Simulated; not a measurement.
# ReBr6Sb2, PBE: a self-consistent calculation at fixed positions

Program: an electronic-structure code (development build), plane waves with its own PAW datasets. The cell is a known structure type with other elements put in, then strained and with its atoms displaced. It was generated, and needn't be a real material.

## Input

Lengths are in Å, energies in eV and positions fractional. Keys for the starting density, mixing and convergence are left out.

```yaml
crystal:
  lattice:
    - [0.226428, 5.207906, 5.041257]
    - [5.082438, 0.254515, 5.01317]
    - [5.215317, 5.312697, 0.121637]
  atoms:
    - { symbol: Re, position: [0.024545, 0.98433, 0.0096] }
    - { symbol: Br, position: [0.782098, 0.256346, 0.175053] }
    - { symbol: Br, position: [0.23242, 0.753917, 0.225257] }
    - { symbol: Br, position: [0.240889, 0.731389, 0.752687] }
    - { symbol: Br, position: [0.735627, 0.264117, 0.791713] }
    - { symbol: Br, position: [0.23003, 0.277845, 0.702945] }
    - { symbol: Br, position: [0.71542, 0.745228, 0.264321] }
    - { symbol: Sb, position: [0.30889, 0.303457, 0.196121] }
    - { symbol: Sb, position: [0.742343, 0.736421, 0.769535] }
kpoints:
  mp_grid: { grid: [3, 3, 3], shift: [0.5, 0.0, 0.5] }
magnetization:
  spin_polarized: false
scf:
  occupations: { method: fermi_dirac }
  lower_state_search: "off"
hamiltonian:
  pseudopotentials: { kind: paw }
  xc: pbe
basis:
  ecutwfc: 420
```

## Result

- Free energy: -40533.9692 eV per cell, -4503.7744 eV per atom (its zero depends on the PAW datasets)
- Energy extrapolated to zero smearing: -40533.8701 eV per cell
- Valence electrons: 87
- k-points at the start of the run: 14
- Spin: not polarised

Electrons near each atom are the smooth valence density's integral over a sphere (radii in Å: Re 1.40, Br 1.40, Sb 1.40). The spheres may overlap, only waves up to 11 Å⁻¹ are summed, and the values aren't ionic charges.

| Atom | Electrons |
|---|---|
| Re 1 | 14.03 |
| Br 2 | 6.33 |
| Br 3 | 6.37 |
| Br 4 | 6.04 |
| Br 5 | 6.08 |
| Br 6 | 6.07 |
| Br 7 | 5.99 |
| Sb 8 | 12.73 |
| Sb 9 | 12.73 |

Long-wave Fourier components of the smooth valence density, as its integral over the cell times exp(-iG·r), in electrons:

| h k l | d, Å | Re | Im |
|---|---|---|---|
| 1 1 1 | 6.052 | 20.9 | -2.09 |
| 0 0 1 | 5.860 | 21.0 | 0.21 |
| 1 0 0 | 5.706 | 8.20 | -1.14 |
| 0 1 0 | 5.665 | 4.90 | 1.99 |
| 1 0 1 | 5.122 | -2.39 | 2.55 |
| 0 1 1 | 5.026 | -1.78 | -2.55 |
| 1 1 0 | 4.964 | 0.81 | 4.55 |
| 1 1 2 | 3.720 | 23.6 | -3.61 |
| 2 1 1 | 3.617 | 19.9 | -11.3 |
| 1 2 1 | 3.562 | 19.5 | -8.80 |
| 0 1 -1 | 3.515 | 19.5 | -2.61 |
| 1 0 -1 | 3.502 | 20.0 | -3.06 |
| 1 -1 0 | 3.468 | 21.4 | -1.69 |
| 2 1 2 | 3.167 | 4.30 | -1.30 |

This state isn't known to be the ground state.
